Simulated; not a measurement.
# Br2V4, a composed functional: a self-consistent calculation at fixed positions

Program: an electronic-structure code (development build), plane waves with its own PAW datasets. The cell is a known structure type with other elements put in, at an estimated volume. It was generated, and needn't be a real material.

## Input

Lengths are in Å, energies in eV and positions fractional. Keys for the starting density, mixing and convergence are left out.

```yaml
crystal:
  lattice:
    - [5.335129, 0.0, 0.0]
    - [0.0, 5.335129, 0.0]
    - [0.0, 0.0, 3.520608]
  atoms:
    - { symbol: Br, position: [0.0, 0.0, 0.0] }
    - { symbol: Br, position: [0.5, 0.5, 0.5] }
    - { symbol: V, position: [0.303, 0.303, 0.0] }
    - { symbol: V, position: [0.197, 0.803, 0.5] }
    - { symbol: V, position: [0.697, 0.697, 0.0] }
    - { symbol: V, position: [0.803, 0.197, 0.5] }
kpoints:
  mp_grid: { grid: [4, 4, 5], shift: [0.0, 0.0, 0.0] }
magnetization:
  spin_polarized: false
scf:
  occupations: { method: methfessel_paxton, width: 0.0363 }
  lower_state_search: "off"
hamiltonian:
  pseudopotentials: { kind: paw }
  xc: { exchange: r2scan, correlation: pbe }
basis:
  ecutwfc: 500
```

## Result

- Free energy: -17244.4328 eV per cell, -2874.0721 eV per atom (its zero depends on the PAW datasets)
- Energy extrapolated to zero smearing: -17244.4329 eV per cell
- Valence electrons: 66
- k-points at the start of the run: 18
- Spin: not polarised

Electrons near each atom are the smooth valence density's integral over a sphere (radii in Å: Br 1.40, V 1.40). The spheres may overlap, only waves up to 11 Å⁻¹ are summed, and the values aren't ionic charges.

| Atom | Electrons |
|---|---|
| Br 1 | 7.08 |
| Br 2 | 7.08 |
| V 3 | 12.43 |
| V 4 | 12.43 |
| V 5 | 12.43 |
| V 6 | 12.43 |

Long-wave Fourier components of the smooth valence density, as its integral over the cell times exp(-iG·r), in electrons:

| h k l | d, Å | Re | Im |
|---|---|---|---|
| 1 1 0 | 3.772 | 11.6 | 0.00 |
| 1 -1 0 | 3.772 | 11.6 | 0.00 |
| 0 1 1 | 2.938 | -5.47 | 0.00 |
| 0 1 -1 | 2.938 | -5.47 | 0.00 |
| 1 0 1 | 2.938 | -5.47 | 0.00 |
| 1 0 -1 | 2.938 | -5.47 | 0.00 |
| 0 2 0 | 2.668 | -19.4 | 0.00 |
| 2 0 0 | 2.668 | -19.4 | 0.00 |
| 1 1 1 | 2.574 | -26.4 | 0.00 |
| 1 1 -1 | 2.574 | -26.4 | 0.00 |
| 1 -1 1 | 2.574 | 26.4 | 0.00 |
| 1 -1 -1 | 2.574 | 26.4 | 0.00 |
| 1 2 0 | 2.386 | 16.1 | 0.00 |
| 1 -2 0 | 2.386 | -16.1 | 0.00 |

This state isn't known to be the ground state.
